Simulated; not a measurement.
# Se2PrRb, PBE: a self-consistent calculation at fixed positions

Program: an electronic-structure code (development build), plane waves with its own PAW datasets. The cell matches entry 4318771 of the Crystallography Open Database, at 1.018 times its volume per atom.

## Input

Lengths are in Å, energies in eV and positions fractional. Keys for the starting density, mixing and convergence are left out.

```yaml
crystal:
  lattice:
    - [4.377739, 0.0, 0.0]
    - [-2.188869, 3.791234, 0.0]
    - [-2.188869, 1.263745, 7.930905]
  atoms:
    - { symbol: Se, position: [0.23421, 0.76579, 0.70263] }
    - { symbol: Se, position: [0.76579, 0.23421, 0.29737] }
    - { symbol: Pr, position: [0.5, 0.5, 0.5] }
    - { symbol: Rb, position: [0.0, 0.0, 0.0] }
kpoints:
  mp_grid: { grid: [5, 5, 3], shift: [0.0, 0.0, 0.5] }
magnetization:
  spin_polarized: false
scf:
  occupations: { method: fermi_dirac }
  lower_state_search: "off"
hamiltonian:
  pseudopotentials: { kind: paw }
  xc: pbe
basis:
  ecutwfc: 420
```

## Result

- Free energy: -21146.3403 eV per cell, -5286.5851 eV per atom (its zero depends on the PAW datasets)
- Energy extrapolated to zero smearing: -21146.0786 eV per cell
- Valence electrons: 54
- k-points at the start of the run: 24
- Spin: not polarised

Electrons near each atom are the smooth valence density's integral over a sphere (radii in Å: Se 1.40, Pr 1.40, Rb 1.40). The spheres may overlap, only waves up to 11 Å⁻¹ are summed, and the values aren't ionic charges.

| Atom | Electrons |
|---|---|
| Se 1 | 15.07 |
| Se 2 | 15.07 |
| Pr 3 | 10.35 |
| Rb 4 | 7.49 |

Long-wave Fourier components of the smooth valence density, as its integral over the cell times exp(-iG·r), in electrons:

| h k l | d, Å | Re | Im |
|---|---|---|---|
| 0 0 1 | 7.931 | -12.3 | 0.00 |
| 0 0 2 | 3.966 | -7.96 | 0.00 |
| 0 1 0 | 3.744 | 0.55 | 0.00 |
| 1 -1 -1 | 3.744 | 0.55 | 0.00 |
| 1 0 0 | 3.744 | 0.55 | 0.00 |
| 0 1 1 | 3.612 | -11.8 | 0.00 |
| 1 -1 0 | 3.612 | -11.8 | 0.00 |
| 1 0 -1 | 3.612 | -11.8 | 0.00 |
| 0 1 -1 | 3.197 | 31.7 | 0.00 |
| 1 -1 -2 | 3.197 | 31.7 | 0.00 |
| 1 0 1 | 3.197 | 31.7 | 0.00 |
| 0 1 2 | 2.965 | 8.91 | 0.00 |
| 1 0 -2 | 2.965 | 8.91 | 0.00 |
| 1 -1 1 | 2.965 | 8.91 | 0.00 |

This state isn't known to be the ground state.
